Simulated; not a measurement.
# Mo4Cl12, a composed functional: a self-consistent calculation at fixed positions

Program: an electronic-structure code (development build), plane waves with its own PAW datasets. The cell is a slab in vacuum. It was generated, and needn't be a real material.

## Input

Lengths are in Å, energies in eV and positions fractional. Keys for the starting density, mixing and convergence are left out.

```yaml
crystal:
  lattice:
    - [5.523805, 0.0, 0.0]
    - [-2.431601, 5.00801, 0.0]
    - [0.0, 0.0, 18.652996]
  atoms:
    - { symbol: Mo, position: [0.854653, 0.572971, 0.276339] }
    - { symbol: Mo, position: [0.528277, 0.230706, 0.591368] }
    - { symbol: Mo, position: [0.562305, 0.842084, 0.274111] }
    - { symbol: Mo, position: [0.232339, 0.520533, 0.585335] }
    - { symbol: Cl, position: [0.238485, 0.887891, 0.205603] }
    - { symbol: Cl, position: [0.905631, 0.556538, 0.517507] }
    - { symbol: Cl, position: [0.855959, 0.514468, 0.037779] }
    - { symbol: Cl, position: [0.521506, 0.177391, 0.343152] }
    - { symbol: Cl, position: [0.505606, 0.84572, 0.037299] }
    - { symbol: Cl, position: [0.180629, 0.529938, 0.342215] }
    - { symbol: Cl, position: [0.887177, 0.217053, 0.207006] }
    - { symbol: Cl, position: [0.565416, 0.898385, 0.517009] }
    - { symbol: Cl, position: [0.535325, 0.549467, 0.194289] }
    - { symbol: Cl, position: [0.207376, 0.196698, 0.501178] }
    - { symbol: Cl, position: [0.210726, 0.219938, 0.048514] }
    - { symbol: Cl, position: [0.877957, 0.87119, 0.361909] }
kpoints:
  mp_grid: { grid: [4, 4, 1], shift: [0.0, 0.0, 0.0] }
magnetization:
  spin_polarized: false
scf:
  occupations: { method: fermi_dirac }
  lower_state_search: "off"
hamiltonian:
  pseudopotentials: { kind: paw }
  xc: { exchange: r2scan, correlation: pbe }
basis:
  ecutwfc: 500
```

## Result

- Free energy: -32873.4679 eV per cell, -2054.5917 eV per atom (its zero depends on the PAW datasets)
- Energy extrapolated to zero smearing: -32873.2221 eV per cell
- Valence electrons: 140
- k-points at the start of the run: 10
- Spin: not polarised

Electrons near each atom are the smooth valence density's integral over a sphere (radii in Å: Mo 1.40, Cl 1.28). The spheres may overlap, only waves up to 11 Å⁻¹ are summed, and the values aren't ionic charges.

| Atom | Electrons |
|---|---|
| Mo 1 | 12.90 |
| Mo 2 | 12.44 |
| Mo 3 | 13.04 |
| Mo 4 | 12.53 |
| Cl 5 | 6.36 |
| Cl 6 | 6.34 |
| Cl 7 | 5.91 |
| Cl 8 | 6.37 |
| Cl 9 | 5.91 |
| Cl 10 | 6.42 |
| Cl 11 | 6.32 |
| Cl 12 | 6.31 |
| Cl 13 | 6.47 |
| Cl 14 | 6.33 |
| Cl 15 | 5.91 |
| Cl 16 | 6.43 |

Long-wave Fourier components of the smooth valence density, as the integral over the cell of the density times exp(-iG·r), in electrons:

| h k l | d, Å | Re | Im |
|---|---|---|---|
| 0 0 1 | 18.653 | -34.0 | -52.8 |
| 0 0 2 | 9.326 | 1.24 | -20.1 |
| 0 0 3 | 6.218 | 11.4 | 42.1 |
| 0 1 0 | 5.008 | -12.7 | 3.99 |
| 1 0 0 | 4.969 | -12.6 | 1.86 |
| 0 1 1 | 4.837 | 22.7 | 3.72 |
| 0 1 -1 | 4.837 | -11.9 | 6.69 |
| 1 0 1 | 4.802 | 19.8 | 3.22 |
| 1 0 -1 | 4.802 | -9.27 | 6.21 |
| 1 -1 0 | 4.700 | -11.5 | 0.97 |
| 0 0 4 | 4.663 | 20.4 | -42.5 |
| 1 -1 1 | 4.558 | 6.12 | 2.43 |
| 1 -1 -1 | 4.558 | 4.36 | -1.21 |
| 0 1 2 | 4.412 | -13.3 | -6.49 |

This state isn't known to be the ground state.
